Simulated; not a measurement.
# CsCd4As3, a composed functional: a self-consistent calculation at fixed positions

Program: an electronic-structure code (development build), plane waves with its own PAW datasets. The cell is disordered. It was generated, and needn't be a real material.

## Input

Lengths are in Å, energies in eV and positions fractional. Keys for the starting density, mixing and convergence are left out.

```yaml
crystal:
  lattice:
    - [7.071855, 0.373746, 0.655951]
    - [1.41871, 5.583996, -0.229734]
    - [-0.052355, 0.777503, 5.828009]
  atoms:
    - { symbol: Cs, position: [0.651714, 0.473932, 0.979771] }
    - { symbol: Cd, position: [0.445428, 0.796771, 0.473601] }
    - { symbol: Cd, position: [0.449143, 0.286911, 0.517838] }
    - { symbol: Cd, position: [0.953171, 0.438214, 0.448686] }
    - { symbol: Cd, position: [0.231942, 0.085691, 0.902717] }
    - { symbol: As, position: [0.927444, 0.996015, 0.677948] }
    - { symbol: As, position: [0.099478, 0.593433, 0.920389] }
    - { symbol: As, position: [0.09186, 0.836038, 0.281654] }
kpoints:
  mp_grid: { grid: [3, 3, 3], shift: [0.0, 0.0, 0.0] }
magnetization:
  spin_polarized: false
scf:
  occupations: { method: gaussian, width: 0.0743 }
  lower_state_search: "off"
hamiltonian:
  pseudopotentials: { kind: paw }
  xc: { exchange: b88, correlation: lyp }
basis:
  ecutwfc: 420
```

## Result

- Free energy: -53368.9581 eV per cell, -6671.1198 eV per atom (its zero depends on the PAW datasets)
- Energy extrapolated to zero smearing: -53368.9511 eV per cell
- Valence electrons: 134
- k-points at the start of the run: 14
- Spin: not polarised

Electrons near each atom are the smooth valence density's integral over a sphere (radii in Å: Cs 1.40, Cd 1.40, As 1.40). The spheres may overlap, only waves up to 11 Å⁻¹ are summed, and the values aren't ionic charges.

| Atom | Electrons |
|---|---|
| Cs 1 | 6.73 |
| Cd 2 | 18.73 |
| Cd 3 | 18.69 |
| Cd 4 | 18.68 |
| Cd 5 | 18.74 |
| As 6 | 13.93 |
| As 7 | 13.92 |
| As 8 | 13.96 |

Long-wave Fourier components of the smooth valence density, as its integral over the cell times exp(-iG·r), in electrons:

| h k l | d, Å | Re | Im |
|---|---|---|---|
| 1 0 0 | 6.787 | 15.8 | -28.5 |
| 0 0 1 | 5.845 | -27.8 | 9.79 |
| 0 1 0 | 5.504 | 2.64 | 1.94 |
| 1 1 0 | 5.039 | 1.50 | -7.05 |
| 1 0 1 | 4.584 | 18.4 | -9.40 |
| 1 0 -1 | 4.288 | 14.2 | -11.5 |
| 0 1 1 | 4.140 | 18.1 | 13.0 |
| 1 1 1 | 4.038 | -4.15 | -2.16 |
| 0 1 -1 | 3.886 | -8.91 | -8.23 |
| 1 -1 0 | 3.778 | -6.60 | -21.6 |
| 1 1 -1 | 3.627 | 3.46 | 3.48 |
| 2 0 0 | 3.393 | 33.9 | 7.62 |
| 2 1 0 | 3.349 | -1.14 | 13.8 |
| 1 -1 -1 | 3.181 | 13.3 | -27.6 |

This state isn't known to be the ground state.
